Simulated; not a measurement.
# YF, PBE: a self-consistent calculation at fixed positions

Program: an electronic-structure code (development build), plane waves with its own PAW datasets. The cell is a known structure type with other elements put in, then strained and with its atoms displaced. It was generated, and needn't be a real material.

## Input

Lengths are in Å, energies in eV and positions fractional. Keys for the starting density, mixing and convergence are left out.

```yaml
crystal:
  lattice:
    - [0.01164, 2.666651, 2.568252]
    - [2.647499, -0.026632, 2.606523]
    - [2.528565, 2.585988, 0.092302]
  atoms:
    - { symbol: "Y", position: [0.008573, 0.982974, 0.005488] }
    - { symbol: F, position: [0.499311, 0.501349, 0.504725] }
kpoints:
  mp_grid: { grid: [6, 6, 6], shift: [0.5, 0.0, 0.0] }
magnetization:
  spin_polarized: false
scf:
  occupations: { method: fermi_dirac }
  lower_state_search: "off"
hamiltonian:
  pseudopotentials: { kind: paw }
  xc: pbe
basis:
  ecutwfc: 420
```

## Result

- Free energy: -4658.2494 eV per cell, -2329.1247 eV per atom (its zero depends on the PAW datasets)
- Energy extrapolated to zero smearing: -4658.2156 eV per cell
- Valence electrons: 18
- k-points at the start of the run: 108
- Spin: not polarised

Electrons near each atom are the smooth valence density's integral over a sphere (radii in Å: Y 1.40, F 0.96). The spheres may overlap, only waves up to 11 Å⁻¹ are summed, and the values aren't ionic charges.

| Atom | Electrons |
|---|---|
| Y 1 | 8.90 |
| F 2 | 6.69 |

Long-wave Fourier components of the smooth valence density, as its integral over the cell times exp(-iG·r), in electrons:

| h k l | d, Å | Re | Im |
|---|---|---|---|
| 0 1 0 | 3.057 | -0.10 | 0.63 |
| 1 1 1 | 3.018 | -0.12 | 0.29 |
| 1 0 0 | 2.994 | -0.16 | -0.31 |
| 0 0 1 | 2.874 | -0.34 | -0.01 |
| 1 0 1 | 2.638 | 9.42 | -0.52 |
| 0 1 1 | 2.578 | 9.21 | 0.12 |
| 1 1 0 | 2.538 | 9.08 | 0.20 |
| 1 -1 0 | 1.883 | 6.24 | -0.36 |
| 1 2 1 | 1.857 | 6.10 | 0.15 |
| 2 1 1 | 1.850 | 6.07 | -0.19 |
| 0 1 -1 | 1.809 | 5.80 | 0.40 |
| 1 1 2 | 1.806 | 5.81 | -0.26 |
| 1 0 -1 | 1.764 | 5.54 | 0.08 |
| 2 0 1 | 1.602 | -1.40 | -0.16 |

This state isn't known to be the ground state.
